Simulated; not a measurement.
# Ag2InSc, a composed functional: a self-consistent calculation at fixed positions

Program: an electronic-structure code (development build), plane waves with its own PAW datasets. The cell is a known structure type with other elements put in, at an estimated volume. It was generated, and needn't be a real material.

## Input

Lengths are in Å, energies in eV and positions fractional. Keys for the starting density, mixing and convergence are left out.

```yaml
crystal:
  lattice:
    - [0.0, 3.321181, 3.321181]
    - [3.321181, 0.0, 3.321181]
    - [3.321181, 3.321181, 0.0]
  atoms:
    - { symbol: Ag, position: [0.25, 0.25, 0.25] }
    - { symbol: Ag, position: [0.75, 0.75, 0.75] }
    - { symbol: In, position: [0.0, 0.0, 0.0] }
    - { symbol: Sc, position: [0.5, 0.5, 0.5] }
kpoints:
  mp_grid: { grid: [3, 3, 3], shift: [0, 0, 0] }
magnetization:
  spin_polarized: false
scf:
  occupations: { method: gaussian, width: 0.2177 }
hamiltonian:
  pseudopotentials: { kind: paw }
  xc: { exchange: pbe, correlation: pbe, exx: { coeff: 0.309 } }
basis:
  ecutwfc: 420
```

## Result

The hybrid ran on the mesh above. Its free energy and density were then corrected to a 5×5×5 mesh, by adding the change that a PBE run showed between the two meshes.

- Free energy: -22926.9819 eV per cell, -5731.7455 eV per atom (its zero depends on the PAW datasets)
- Valence electrons: 62
- k-points at the start of the run: 4
- Spin: not polarised

Electrons near each atom are the smooth valence density's integral over a sphere (radii in Å: Ag 1.40, In 1.40, Sc 1.40). The spheres may overlap, only waves up to 11 Å⁻¹ are summed, and the values aren't ionic charges.

| Atom | Electrons |
|---|---|
| Ag 1 | 18.26 |
| Ag 2 | 18.26 |
| In 3 | 11.60 |
| Sc 4 | 9.44 |

Long-wave Fourier components of the smooth valence density, as its integral over the cell times exp(-iG·r), in electrons:

| h k l | d, Å | Re | Im |
|---|---|---|---|
| 0 0 1 | 3.835 | 1.65 | 0.00 |
| 0 1 0 | 3.835 | 1.65 | 0.00 |
| 1 0 0 | 3.835 | 1.65 | 0.00 |
| 1 1 1 | 3.835 | 1.65 | 0.00 |
| 0 1 1 | 3.321 | -12.1 | 0.00 |
| 1 0 1 | 3.321 | -12.1 | 0.00 |
| 1 1 0 | 3.321 | -12.1 | 0.00 |
| 0 1 -1 | 2.348 | 31.0 | 0.00 |
| 1 0 -1 | 2.348 | 31.0 | 0.00 |
| 1 1 2 | 2.348 | 31.0 | 0.00 |
| 1 2 1 | 2.348 | 31.0 | 0.00 |
| 1 -1 0 | 2.348 | 31.0 | 0.00 |
| 2 1 1 | 2.348 | 31.0 | 0.00 |
| 0 1 2 | 2.003 | 0.68 | 0.00 |

This state isn't known to be the ground state.
